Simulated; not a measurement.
# NiSnTh, PBE0: a self-consistent calculation at fixed positions

Program: an electronic-structure code (development build), plane waves with its own PAW datasets. The cell matches entry 1523357 of the Crystallography Open Database, at 1.019 times its volume per atom.

## Input

Lengths are in Å, energies in eV and positions fractional. Keys for the starting density, mixing and convergence are left out.

```yaml
crystal:
  lattice:
    - [0.0, 3.292365, 3.292365]
    - [3.292365, 0.0, 3.292365]
    - [3.292365, 3.292365, 0.0]
  atoms:
    - { symbol: Ni, position: [0.0, 0.0, 0.0] }
    - { symbol: Sn, position: [0.25, 0.25, 0.25] }
    - { symbol: Th, position: [0.75, 0.75, 0.75] }
kpoints:
  mp_grid: { grid: [3, 3, 3], shift: [0, 0, 0] }
magnetization:
  spin_polarized: false
scf:
  occupations: { method: fermi_dirac }
hamiltonian:
  pseudopotentials: { kind: paw }
  xc: pbe0
basis:
  ecutwfc: 420
```

## Result

The hybrid ran on the mesh above. Its free energy and density were then corrected to a 5×5×5 mesh, by adding the change that a PBE run showed between the two meshes.

- Free energy: -25100.2255 eV per cell, -8366.7418 eV per atom (its zero depends on the PAW datasets)
- Valence electrons: 44
- k-points at the start of the run: 4
- Spin: not polarised

Electrons near each atom are the smooth valence density's integral over a sphere (radii in Å: Ni 1.38, Sn 1.40, Th 1.40). The spheres may overlap, only waves up to 11 Å⁻¹ are summed, and the values aren't ionic charges.

| Atom | Electrons |
|---|---|
| Ni 1 | 17.84 |
| Sn 2 | 12.36 |
| Th 3 | 8.46 |

Long-wave Fourier components of the smooth valence density, as the integral over the cell of the density times exp(-iG·r), in electrons:

| h k l | d, Å | Re | Im |
|---|---|---|---|
| 0 0 1 | 3.802 | 15.1 | -4.17 |
| 0 1 0 | 3.802 | 15.1 | -4.17 |
| 1 0 0 | 3.802 | 15.1 | -4.17 |
| 1 1 1 | 3.802 | 15.1 | 4.17 |
| 0 1 1 | 3.292 | 0.99 | 0.00 |
| 1 0 1 | 3.292 | 0.99 | 0.00 |
| 1 1 0 | 3.292 | 0.99 | 0.00 |
| 0 1 -1 | 2.328 | 19.9 | 0.00 |
| 1 0 -1 | 2.328 | 19.9 | 0.00 |
| 1 1 2 | 2.328 | 19.9 | 0.00 |
| 1 2 1 | 2.328 | 19.9 | 0.00 |
| 1 -1 0 | 2.328 | 19.9 | 0.00 |
| 2 1 1 | 2.328 | 19.9 | 0.00 |
| 0 1 2 | 1.985 | 10.3 | 4.14 |

This state isn't known to be the ground state. Spin polarisation was switched off, and a magnetic state may lie much lower.
